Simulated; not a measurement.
# LaPd3, a composed functional: a self-consistent calculation at fixed positions

Program: an electronic-structure code (development build), plane waves with its own PAW datasets. The cell is a known structure type with other elements put in, then strained and with its atoms displaced. It was generated, and needn't be a real material.

## Input

Lengths are in Å, energies in eV and positions fractional. Keys for the starting density, mixing and convergence are left out.

```yaml
crystal:
  lattice:
    - [4.248615, -0.050408, 0.040787]
    - [-0.050408, 4.006734, 0.034465]
    - [0.040787, 0.034465, 4.048549]
  atoms:
    - { symbol: La, position: [0.988642, 0.993398, 0.981612] }
    - { symbol: Pd, position: [0.974879, 0.51371, 0.50427] }
    - { symbol: Pd, position: [0.528976, 0.977435, 0.539176] }
    - { symbol: Pd, position: [0.509529, 0.523494, 0.996084] }
kpoints:
  mp_grid: { grid: [3, 3, 3], shift: [0, 0, 0] }
magnetization:
  spin_polarized: false
scf:
  occupations: { method: fermi_dirac }
hamiltonian:
  pseudopotentials: { kind: paw }
  xc:
    exchange: pbe
    correlation: pbe
    exx: { coeff: 0.334, omega: 0.163 }
basis:
  ecutwfc: 420
```

## Result

The hybrid ran on the mesh above. Its free energy and density were then corrected to a 4×5×5 mesh, by adding the change that a PBE run showed between the two meshes.

- Free energy: -27187.8525 eV per cell, -6796.9631 eV per atom (its zero depends on the PAW datasets)
- Valence electrons: 65
- k-points at the start of the run: 14
- Spin: not polarised

Electrons near each atom are the smooth valence density's integral over a sphere (radii in Å: La 1.40, Pd 1.40). The spheres may overlap, only waves up to 11 Å⁻¹ are summed, and the values aren't ionic charges.

| Atom | Electrons |
|---|---|
| La 1 | 8.47 |
| Pd 2 | 17.53 |
| Pd 3 | 17.55 |
| Pd 4 | 17.52 |

Long-wave Fourier components of the smooth valence density, as its integral over the cell times exp(-iG·r), in electrons:

| h k l | d, Å | Re | Im |
|---|---|---|---|
| 1 0 0 | 4.247 | -8.02 | 6.21 |
| 0 0 1 | 4.048 | -7.70 | 4.88 |
| 0 1 0 | 4.005 | -8.03 | 5.52 |
| 1 0 1 | 2.960 | -8.70 | -5.18 |
| 1 -1 0 | 2.950 | -6.78 | 2.03 |
| 1 0 -1 | 2.901 | -7.43 | -0.55 |
| 1 1 0 | 2.879 | -7.85 | -2.24 |
| 0 1 1 | 2.872 | -7.58 | 1.90 |
| 0 1 -1 | 2.822 | -6.60 | -3.23 |
| 1 -1 1 | 2.385 | 28.8 | -1.66 |
| 1 -1 -1 | 2.383 | 30.1 | 2.18 |
| 1 1 1 | 2.375 | 29.8 | -3.44 |
| 1 1 -1 | 2.317 | 29.0 | 0.63 |
| 2 0 0 | 2.123 | 25.0 | -1.10 |

This state isn't known to be the ground state.
